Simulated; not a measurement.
# Bi2Ba4Sb4, a composed functional: a self-consistent calculation at fixed positions

Program: an electronic-structure code (development build), plane waves with its own PAW datasets. The cell is strained, with displaced atoms. It was generated, and needn't be a real material.

## Input

Lengths are in Å, energies in eV and positions fractional. Keys for the starting density, mixing and convergence are left out.

```yaml
crystal:
  lattice:
    - [2.373579, 3.819983, 4.868032]
    - [4.655687, -7.631776, 0.038013]
    - [2.30606, 3.826755, -4.840536]
  atoms:
    - { symbol: Bi, position: [0.991234, 0.995136, 0.023172] }
    - { symbol: Bi, position: [0.508206, 0.521115, 0.512652] }
    - { symbol: Ba, position: [0.959349, 0.263861, 0.53702] }
    - { symbol: Ba, position: [0.500868, 0.765198, 0.03866] }
    - { symbol: Ba, position: [0.523331, 0.246704, 0.920837] }
    - { symbol: Ba, position: [0.062797, 0.775683, 0.490329] }
    - { symbol: Sb, position: [0.093342, 0.404742, 0.083578] }
    - { symbol: Sb, position: [0.585859, 0.901697, 0.577325] }
    - { symbol: Sb, position: [0.332271, 0.063203, 0.360262] }
    - { symbol: Sb, position: [0.900564, 0.590794, 0.885083] }
kpoints:
  mp_grid: { grid: [3, 3, 3], shift: [0.0, 0.0, 0.0] }
magnetization:
  spin_polarized: false
scf:
  occupations: { method: fermi_dirac }
  lower_state_search: "off"
hamiltonian:
  pseudopotentials: { kind: paw }
  xc: { exchange: r2scan, correlation: pbe }
basis:
  ecutwfc: 500
```

## Result

- Free energy: -74677.6276 eV per cell, -7467.7628 eV per atom (its zero depends on the PAW datasets)
- Energy extrapolated to zero smearing: -74677.5689 eV per cell
- Valence electrons: 130
- k-points at the start of the run: 14
- Spin: not polarised

Electrons near each atom are the smooth valence density's integral over a sphere (radii in Å: Bi 1.40, Ba 1.40, Sb 1.40). The spheres may overlap, only waves up to 11 Å⁻¹ are summed, and the values aren't ionic charges.

| Atom | Electrons |
|---|---|
| Bi 1 | 12.89 |
| Bi 2 | 12.80 |
| Ba 3 | 7.40 |
| Ba 4 | 7.42 |
| Ba 5 | 7.38 |
| Ba 6 | 7.43 |
| Sb 7 | 13.14 |
| Sb 8 | 13.21 |
| Sb 9 | 13.25 |
| Sb 10 | 13.19 |

Long-wave Fourier components of the smooth valence density, as its integral over the cell times exp(-iG·r), in electrons:

| h k l | d, Å | Re | Im |
|---|---|---|---|
| 0 1 0 | 7.954 | 2.64 | 4.46 |
| 1 0 0 | 6.197 | 3.09 | -2.76 |
| 0 0 1 | 6.130 | 0.18 | 0.29 |
| 0 1 -1 | 6.008 | -0.99 | 3.94 |
| 1 -1 0 | 5.999 | 2.65 | 0.17 |
| 1 0 -1 | 4.854 | 48.0 | 4.25 |
| 1 -1 1 | 4.477 | 1.06 | -3.62 |
| 1 1 0 | 4.230 | -17.8 | -10.3 |
| 0 1 1 | 4.184 | -16.9 | -12.4 |
| 1 1 -1 | 4.167 | 0.47 | 7.78 |
| 1 -1 -1 | 4.120 | -1.16 | 2.48 |
| 0 2 -1 | 4.069 | -2.01 | 4.78 |
| 1 -2 0 | 4.044 | 1.31 | -3.76 |
| 1 0 1 | 3.988 | 9.61 | 0.67 |

This state isn't known to be the ground state.
